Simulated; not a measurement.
# Te2CsRb3, r2SCAN: a self-consistent calculation at fixed positions

Program: an electronic-structure code (development build), plane waves with its own PAW datasets. The cell is a crystal's, with a point defect. It was generated, and needn't be a real material.

## Input

Lengths are in Å, energies in eV and positions fractional. Keys for the starting density, mixing and convergence are left out.

```yaml
crystal:
  lattice:
    - [-4.168267, 8.685045, 4.226434]
    - [4.180148, 0.02213, 4.194056]
    - [4.164063, 4.321313, 0.038214]
  atoms:
    - { symbol: Te, position: [0.989415, 0.028361, 0.988245] }
    - { symbol: Te, position: [0.47523, 0.430272, 0.005475] }
    - { symbol: Cs, position: [0.148608, 0.363111, 0.215807] }
    - { symbol: Rb, position: [0.616297, 0.864268, 0.232176] }
    - { symbol: Rb, position: [0.338098, 0.185569, 0.744341] }
    - { symbol: Rb, position: [0.910453, 0.614824, 0.687402] }
kpoints:
  mp_grid: { grid: [2, 4, 4], shift: [0.5, 0.5, 0.0] }
magnetization:
  spin_polarized: false
scf:
  occupations: { method: fermi_dirac, width: 0.0768 }
  lower_state_search: "off"
hamiltonian:
  pseudopotentials: { kind: paw }
  xc: r2scan
basis:
  ecutwfc: 500
```

## Result

- Free energy: -29515.7713 eV per cell, -4919.2952 eV per atom (its zero depends on the PAW datasets)
- Energy extrapolated to zero smearing: -29515.7713 eV per cell
- Valence electrons: 68
- k-points at the start of the run: 16
- Spin: not polarised

Electrons near each atom are the smooth valence density's integral over a sphere (radii in Å: Te 1.40, Cs 1.40, Rb 1.40). The spheres may overlap, only waves up to 11 Å⁻¹ are summed, and the values aren't ionic charges.

| Atom | Electrons |
|---|---|
| Te 1 | 14.21 |
| Te 2 | 14.21 |
| Cs 3 | 6.73 |
| Rb 4 | 7.46 |
| Rb 5 | 7.50 |
| Rb 6 | 7.48 |

Long-wave Fourier components of the smooth valence density, as its integral over the cell times exp(-iG·r), in electrons:

| h k l | d, Å | Re | Im |
|---|---|---|---|
| 1 0 0 | 9.787 | 1.39 | -4.83 |
| 1 0 1 | 5.159 | 0.23 | 1.65 |
| 0 1 1 | 5.056 | 4.97 | -10.9 |
| 0 1 0 | 5.049 | -0.79 | -9.25 |
| 1 1 1 | 4.903 | 22.8 | 5.79 |
| 2 0 0 | 4.893 | 24.5 | 5.45 |
| 1 -1 0 | 4.870 | 28.5 | 0.10 |
| 0 0 1 | 4.845 | 25.4 | 0.89 |
| 2 0 1 | 4.326 | 1.98 | 2.45 |
| 1 1 0 | 4.183 | -0.06 | 6.79 |
| 1 -1 -1 | 4.169 | 4.06 | 2.33 |
| 2 1 1 | 3.924 | 3.12 | -9.42 |
| 2 -1 0 | 3.893 | -3.97 | -2.78 |
| 1 0 -1 | 3.821 | -3.33 | -6.36 |

This state isn't known to be the ground state.
